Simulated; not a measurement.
# Mg2Na2As, RPBE with spin-orbit coupling: a self-consistent calculation at fixed positions

Program: an electronic-structure code (development build), plane waves with its own PAW datasets. The cell is a crystal's, with a point defect. It was generated, and needn't be a real material.

## Input

Lengths are in Å, energies in eV and positions fractional. Keys for the starting density, mixing and convergence are left out.

```yaml
crystal:
  lattice:
    - [4.599132, 0.006026, -0.114842]
    - [0.006026, 4.393166, -0.050727]
    - [-0.185378, -0.081884, 6.867938]
  atoms:
    - { symbol: Mg, position: [0.022244, 0.961978, 0.998783] }
    - { symbol: Mg, position: [0.446213, 0.451868, 0.018463] }
    - { symbol: Na, position: [0.487898, 0.911711, 0.64012] }
    - { symbol: Na, position: [0.974616, 0.509716, 0.381637] }
    - { symbol: As, position: [0.559539, 0.985374, 0.251381] }
kpoints:
  mp_grid: { grid: [4, 4, 3], shift: [0.0, 0.0, 0.0] }
magnetization:
  noncollinear: true
  spin_orbit: true
scf:
  occupations: { method: fermi_dirac, width: 0.0108 }
hamiltonian:
  pseudopotentials: { kind: paw_fr }
  xc: rpbe
basis:
  ecutwfc: 420
```

## Result

- Free energy: -11694.2387 eV per cell, -2338.8477 eV per atom (its zero depends on the PAW datasets)
- Energy extrapolated to zero smearing: -11694.2377 eV per cell
- Valence electrons: 53
- k-points at the start of the run: 26
- Spin: spinor wavefunctions, with every site's spin moment under 0.01 μB

Electrons near each atom are the smooth valence density's integral over a sphere (radii in Å: Mg 1.40, Na 1.40, As 1.40). The spheres may overlap, only waves up to 11 Å⁻¹ are summed, and the values aren't ionic charges.

| Atom | Electrons |
|---|---|
| Mg 1 | 8.80 |
| Mg 2 | 8.86 |
| Na 3 | 8.29 |
| Na 4 | 8.22 |
| As 5 | 14.06 |

Long-wave Fourier components of the smooth valence density, as its integral over the cell times exp(-iG·r), in electrons:

| h k l | d, Å | Re | Im |
|---|---|---|---|
| 0 0 1 | 6.860 | 6.72 | -14.0 |
| 1 0 0 | 4.594 | -11.4 | 1.32 |
| 0 1 0 | 4.392 | 11.4 | 5.05 |
| 1 0 -1 | 3.912 | -5.38 | -5.76 |
| 0 1 -1 | 3.739 | 3.24 | -2.16 |
| 1 0 1 | 3.729 | 5.04 | -2.84 |
| 0 1 1 | 3.660 | -0.42 | -4.15 |
| 0 0 2 | 3.430 | 2.88 | -1.23 |
| 1 1 0 | 3.178 | -9.36 | 3.26 |
| 1 -1 0 | 3.172 | -8.11 | 3.94 |
| 1 1 -1 | 2.943 | 15.0 | -1.50 |
| 1 -1 -1 | 2.900 | 20.6 | -11.0 |
| 1 -1 1 | 2.859 | 22.8 | 4.54 |
| 1 1 1 | 2.827 | 26.1 | 16.6 |

This state isn't known to be the ground state.
